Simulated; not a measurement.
# Se4Cu6Cs2, a composed functional: a self-consistent calculation at fixed positions

Program: an electronic-structure code (development build), plane waves with its own PAW datasets. The cell is a known structure type with other elements put in, at an estimated volume. It was generated, and needn't be a real material.

## Input

Lengths are in Å, energies in eV and positions fractional. Keys for the starting density, mixing and convergence are left out.

```yaml
crystal:
  lattice:
    - [0.0, 4.184581, 0.0]
    - [7.917345, -2.092291, 0.0]
    - [3.330318, 0.0, -7.86864]
  atoms:
    - { symbol: Se, position: [0.19894, 0.39788, 0.31059] }
    - { symbol: Se, position: [0.80106, 0.60212, 0.68941] }
    - { symbol: Se, position: [0.52087, 0.04174, 0.76281] }
    - { symbol: Se, position: [0.47913, 0.95826, 0.23719] }
    - { symbol: Cu, position: [0.06264, 0.12528, 0.59342] }
    - { symbol: Cu, position: [0.93736, 0.87472, 0.40658] }
    - { symbol: Cu, position: [0.30921, 0.61842, 0.4488] }
    - { symbol: Cu, position: [0.69079, 0.38158, 0.5512] }
    - { symbol: Cu, position: [0.41036, 0.82072, 0.6273] }
    - { symbol: Cu, position: [0.58964, 0.17928, 0.3727] }
    - { symbol: Cs, position: [0.13487, 0.26974, 0.955] }
    - { symbol: Cs, position: [0.86513, 0.73026, 0.045] }
kpoints:
  mp_grid: { grid: [5, 3, 3], shift: [0.0, 0.0, 0.5] }
magnetization:
  spin_polarized: false
scf:
  occupations: { method: fermi_dirac }
  lower_state_search: "off"
hamiltonian:
  pseudopotentials: { kind: paw }
  xc:
    exchange: { pbe: { weight: 1.0, kappa: 0.88, mu: 0.2236 } }
    correlation: pbe
basis:
  ecutwfc: 420
```

## Result

- Free energy: -73012.7928 eV per cell, -6084.3994 eV per atom (its zero depends on the PAW datasets)
- Energy extrapolated to zero smearing: -73012.7892 eV per cell
- Valence electrons: 196
- k-points at the start of the run: 23
- Spin: not polarised

Electrons near each atom are the smooth valence density's integral over a sphere (radii in Å: Se 1.40, Cu 1.40, Cs 1.40). The spheres may overlap, only waves up to 11 Å⁻¹ are summed, and the values aren't ionic charges.

| Atom | Electrons |
|---|---|
| Se 1 | 15.07 |
| Se 2 | 15.07 |
| Se 3 | 15.16 |
| Se 4 | 15.16 |
| Cu 5 | 18.47 |
| Cu 6 | 18.47 |
| Cu 7 | 18.43 |
| Cu 8 | 18.43 |
| Cu 9 | 18.47 |
| Cu 10 | 18.47 |
| Cs 11 | 6.72 |
| Cs 12 | 6.72 |

Long-wave Fourier components of the smooth valence density, as its integral over the cell times exp(-iG·r), in electrons:

| h k l | d, Å | Re | Im |
|---|---|---|---|
| 0 0 1 | 7.869 | -84.5 | 0.00 |
| 0 1 0 | 7.291 | 17.6 | 0.00 |
| 0 1 1 | 6.840 | -3.68 | 0.00 |
| 0 1 -1 | 4.538 | 8.80 | 0.00 |
| 0 1 2 | 4.217 | -9.57 | 0.00 |
| 1 0 0 | 4.022 | -20.2 | 0.00 |
| 1 -1 0 | 4.022 | -20.2 | 0.00 |
| 0 2 1 | 3.946 | 26.4 | 0.00 |
| 0 0 2 | 3.934 | 1.65 | 0.00 |
| 1 0 1 | 3.748 | -7.76 | 0.00 |
| 1 -1 -1 | 3.748 | -7.76 | 0.00 |
| 0 2 0 | 3.646 | 2.67 | 0.00 |
| 1 0 -1 | 3.435 | 18.3 | 0.00 |
| 1 -1 1 | 3.435 | 18.3 | 0.00 |

This state isn't known to be the ground state.
